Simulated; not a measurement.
# NaWN3O6, r2SCAN: a self-consistent calculation at fixed positions

Program: an electronic-structure code (development build), plane waves with its own PAW datasets. The cell is a known structure type with other elements put in, at an estimated volume. It was generated, and needn't be a real material.

## Input

Lengths are in Å, energies in eV and positions fractional. Keys for the starting density, mixing and convergence are left out.

```yaml
crystal:
  lattice:
    - [4.921208, 0.0, 0.0]
    - [0.0, 4.921208, 0.0]
    - [0.0, 0.0, 4.921208]
  atoms:
    - { symbol: Na, position: [0.0, 0.0, 0.0] }
    - { symbol: W, position: [0.5, 0.5, 0.5] }
    - { symbol: "N", position: [0.0, 0.5, 0.5] }
    - { symbol: "N", position: [0.5, 0.0, 0.5] }
    - { symbol: "N", position: [0.5, 0.5, 0.0] }
    - { symbol: O, position: [0.0, 0.24, 0.5] }
    - { symbol: O, position: [0.0, 0.76, 0.5] }
    - { symbol: O, position: [0.5, 0.0, 0.24] }
    - { symbol: O, position: [0.5, 0.0, 0.76] }
    - { symbol: O, position: [0.24, 0.5, 0.0] }
    - { symbol: O, position: [0.76, 0.5, 0.0] }
kpoints:
  mp_grid: { grid: [4, 4, 4], shift: [0.5, 0.5, 0.5] }
magnetization:
  spin_polarized: false
scf:
  occupations: { method: fermi_dirac }
  lower_state_search: "off"
hamiltonian:
  pseudopotentials: { kind: paw }
  xc: r2scan
basis:
  ecutwfc: 500
```

## Result

- Free energy: -16423.3955 eV per cell, -1493.0360 eV per atom (its zero depends on the PAW datasets)
- Energy extrapolated to zero smearing: -16423.2282 eV per cell
- Valence electrons: 74
- k-points at the start of the run: 4
- Spin: not polarised

Electrons near each atom are the smooth valence density's integral over a sphere (radii in Å: Na 1.40, W 1.40, N 1.02, O 0.95). The spheres may overlap, only waves up to 11 Å⁻¹ are summed, and the values aren't ionic charges.

| Atom | Electrons |
|---|---|
| Na 1 | 8.17 |
| W 2 | 12.06 |
| N 3 | 5.85 |
| N 4 | 5.85 |
| N 5 | 5.85 |
| O 6 | 5.86 |
| O 7 | 5.86 |
| O 8 | 5.86 |
| O 9 | 5.86 |
| O 10 | 5.86 |
| O 11 | 5.86 |

Long-wave Fourier components of the smooth valence density, as its integral over the cell times exp(-iG·r), in electrons:

| h k l | d, Å | Re | Im |
|---|---|---|---|
| 0 0 1 | 4.921 | -6.31 | 0.00 |
| 0 1 0 | 4.921 | -6.31 | 0.00 |
| 1 0 0 | 4.921 | -6.31 | 0.00 |
| 0 1 1 | 3.480 | 2.57 | 0.00 |
| 0 1 -1 | 3.480 | 2.57 | 0.00 |
| 1 0 1 | 3.480 | 2.57 | 0.00 |
| 1 0 -1 | 3.480 | 2.57 | 0.00 |
| 1 1 0 | 3.480 | 2.57 | 0.00 |
| 1 -1 0 | 3.480 | 2.57 | 0.00 |
| 1 1 1 | 2.841 | 6.79 | 0.00 |
| 1 1 -1 | 2.841 | 6.79 | 0.00 |
| 1 -1 1 | 2.841 | 6.79 | 0.00 |
| 1 -1 -1 | 2.841 | 6.79 | 0.00 |
| 0 0 2 | 2.461 | 26.8 | 0.00 |

This state isn't known to be the ground state.
